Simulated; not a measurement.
# AlPr, r2SCAN: a self-consistent calculation at fixed positions

Program: an electronic-structure code (development build), plane waves with its own PAW datasets. The cell is a known structure type with other elements put in, then strained and with its atoms displaced. It was generated, and needn't be a real material.

## Input

Lengths are in Å, energies in eV and positions fractional. Keys for the starting density, mixing and convergence are left out.

```yaml
crystal:
  lattice:
    - [3.431473, -0.016156, -0.035288]
    - [-0.016156, 3.469129, -0.021524]
    - [-0.035288, -0.021524, 3.434088]
  atoms:
    - { symbol: Al, position: [0.531978, 0.480191, 0.529867] }
    - { symbol: Pr, position: [0.990927, 0.046188, 0.030716], spin: 2.0 }
kpoints:
  mp_grid: { grid: [5, 5, 5], shift: [0.5, 0.0, 0.0] }
magnetization:
  spin_polarized: true
scf:
  occupations: { method: fermi_dirac }
hamiltonian:
  pseudopotentials: { kind: paw }
  xc: r2scan
basis:
  ecutwfc: 500
```

## Result

- Free energy: -7489.1490 eV per cell, -3744.5745 eV per atom (its zero depends on the PAW datasets)
- Energy extrapolated to zero smearing: -7489.1277 eV per cell
- Valence electrons: 16
- k-points at the start of the run: 63
- Spin: collinear
- Total spin moment of the cell: about 2.1 μB

Electrons near each atom are the smooth valence density's integral over a sphere (radii in Å: Al 1.40, Pr 1.40). The spheres may overlap, only waves up to 11 Å⁻¹ are summed, and the values aren't ionic charges. The spin moments are the program's own, from other spheres that don't overlap.

| Atom | Electrons | Spin moment, μB |
|---|---|---|
| Al 1 | 2.30 | 0.01 |
| Pr 2 | 10.72 | 1.94 |

Long-wave Fourier components of the smooth valence density, as its integral over the cell times exp(-iG·r), in electrons:

| h k l | d, Å | Re | Im |
|---|---|---|---|
| 0 1 0 | 3.469 | 5.58 | -2.11 |
| 0 0 1 | 3.433 | 5.70 | -1.12 |
| 1 0 0 | 3.431 | 5.81 | 0.59 |
| 0 1 -1 | 2.456 | 4.01 | -0.34 |
| 1 0 -1 | 2.452 | 3.90 | 0.96 |
| 1 -1 0 | 2.451 | 3.79 | 1.29 |
| 1 1 0 | 2.428 | 3.84 | -0.90 |
| 0 1 1 | 2.425 | 3.47 | -1.78 |
| 1 0 1 | 2.402 | 3.79 | -0.53 |
| 1 1 -1 | 2.005 | 2.68 | -0.08 |
| 1 -1 -1 | 2.000 | 2.33 | 1.25 |
| 1 -1 1 | 1.989 | 2.65 | 0.28 |
| 1 1 1 | 1.961 | 2.31 | -1.01 |
| 0 2 0 | 1.734 | 1.04 | -0.82 |

This state isn't known to be the ground state. An open f shell has many self-consistent states, and a run often ends in a higher one.
